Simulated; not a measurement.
# Lu2ClP, a composed functional: a self-consistent calculation at fixed positions

Program: an electronic-structure code (development build), plane waves with its own PAW datasets. The cell is a known structure type with other elements put in, at an estimated volume, with no exact symmetry. It was generated, and needn't be a real material.

## Input

Lengths are in Å, energies in eV and positions fractional. Keys for the starting density, mixing and convergence are left out.

```yaml
crystal:
  lattice:
    - [3.97196221, 0.04854874, -0.02189112]
    - [-1.94393681, 3.53667142, 0.09044327]
    - [-2.00953552, 1.32024451, 7.05586698]
  atoms:
    - { symbol: Lu, position: [0.228676, 0.772634, 0.685712] }
    - { symbol: Lu, position: [0.771183, 0.236058, 0.307464] }
    - { symbol: Cl, position: [0.998015, 0.998608, 0.001198] }
    - { symbol: P, position: [0.504937, 0.495, 0.494989] }
kpoints:
  mp_grid: { grid: [5, 5, 3], shift: [0.0, 0.0, 0.0] }
magnetization:
  spin_polarized: false
scf:
  occupations: { method: fermi_dirac }
  lower_state_search: "off"
hamiltonian:
  pseudopotentials: { kind: paw }
  xc: { exchange: rpw86, correlation: lyp }
basis:
  ecutwfc: 420
```

## Result

- Free energy: -31454.4453 eV per cell, -7863.6113 eV per atom (its zero depends on the PAW datasets)
- Energy extrapolated to zero smearing: -31454.4213 eV per cell
- Valence electrons: 62
- k-points at the start of the run: 38
- Spin: not polarised

Electrons near each atom are the smooth valence density's integral over a sphere (radii in Å: Lu 1.40, Cl 1.28, P 1.39). The spheres may overlap, only waves up to 11 Å⁻¹ are summed, and the values aren't ionic charges.

| Atom | Electrons |
|---|---|
| Lu 1 | 22.91 |
| Lu 2 | 22.92 |
| Cl 3 | 6.20 |
| P 4 | 4.89 |

Long-wave Fourier components of the smooth valence density, as its integral over the cell times exp(-iG·r), in electrons:

| h k l | d, Å | Re | Im |
|---|---|---|---|
| 0 0 1 | 7.013 | -15.4 | -0.55 |
| 0 0 2 | 3.506 | -19.9 | -1.06 |
| 0 1 0 | 3.482 | 6.05 | -0.16 |
| 1 0 0 | 3.463 | 6.70 | 0.14 |
| 0 1 1 | 3.417 | -28.9 | 0.37 |
| 1 -1 -1 | 3.404 | 6.68 | 0.30 |
| 1 0 -1 | 3.313 | -28.8 | 0.67 |
| 1 -1 0 | 3.233 | -28.5 | -1.09 |
| 1 0 1 | 2.932 | 34.6 | 0.66 |
| 1 -1 -2 | 2.917 | 34.4 | -0.60 |
| 0 1 -1 | 2.887 | 34.4 | -1.38 |
| 0 1 2 | 2.779 | 21.5 | 0.13 |
| 1 0 -2 | 2.677 | 20.5 | -0.58 |
| 1 -1 1 | 2.619 | 20.1 | 0.96 |

This state isn't known to be the ground state.
